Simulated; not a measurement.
# PtSnHf, a composed functional: a self-consistent calculation at fixed positions

Program: an electronic-structure code (development build), plane waves with its own PAW datasets. The cell is strained, with displaced atoms. It was generated, and needn't be a real material.

## Input

Lengths are in Å, energies in eV and positions fractional. Keys for the starting density, mixing and convergence are left out.

```yaml
crystal:
  lattice:
    - [-0.009099, 3.159856, 3.214747]
    - [3.216886, -0.036553, 3.242201]
    - [3.176077, 3.146501, 0.004256]
  atoms:
    - { symbol: Pt, position: [0.50347, 0.49241, 0.447375] }
    - { symbol: Sn, position: [0.002561, 0.011359, 0.989092] }
    - { symbol: Hf, position: [0.199477, 0.275203, 0.192918] }
kpoints:
  mp_grid: { grid: [3, 3, 3], shift: [0, 0, 0] }
magnetization:
  spin_polarized: false
scf:
  occupations: { method: fermi_dirac }
hamiltonian:
  pseudopotentials: { kind: paw }
  xc:
    exchange: hjs_pbesol
    correlation: pbesol
    exx: { coeff: 0.168, omega: 0.296 }
basis:
  ecutwfc: 420
```

## Result

The hybrid ran on the mesh above. Its free energy and density were then corrected to a 5×5×5 mesh, by adding the change that a PBEsol run showed between the two meshes.

- Free energy: -33994.9331 eV per cell, -11331.6444 eV per atom (its zero depends on the PAW datasets)
- Valence electrons: 58
- k-points at the start of the run: 14
- Spin: not polarised

Electrons near each atom are the smooth valence density's integral over a sphere (radii in Å: Pt 1.40, Sn 1.40, Hf 1.40). The spheres may overlap, only waves up to 11 Å⁻¹ are summed, and the values aren't ionic charges.

| Atom | Electrons |
|---|---|
| Pt 1 | 17.05 |
| Sn 2 | 12.54 |
| Hf 3 | 24.23 |

Long-wave Fourier components of the smooth valence density, as the integral over the cell of the density times exp(-iG·r), in electrons:

| h k l | d, Å | Re | Im |
|---|---|---|---|
| 0 1 0 | 3.735 | -6.38 | -20.7 |
| 1 0 0 | 3.693 | 2.87 | -18.4 |
| 1 1 1 | 3.678 | -12.1 | 12.2 |
| 0 0 1 | 3.672 | 4.27 | -21.7 |
| 1 1 0 | 3.226 | 2.24 | -3.37 |
| 0 1 1 | 3.201 | 1.54 | 0.63 |
| 1 0 1 | 3.171 | 5.38 | -7.41 |
| 1 2 1 | 2.283 | 26.3 | 7.42 |
| 1 -1 0 | 2.271 | 26.3 | 6.15 |
| 0 1 -1 | 2.270 | 25.6 | -9.91 |
| 1 0 -1 | 2.261 | 27.2 | -3.77 |
| 2 1 1 | 2.253 | 22.6 | 12.5 |
| 1 1 2 | 2.235 | 20.6 | 15.6 |
| 1 2 0 | 1.953 | -1.15 | 10.5 |

This state isn't known to be the ground state.
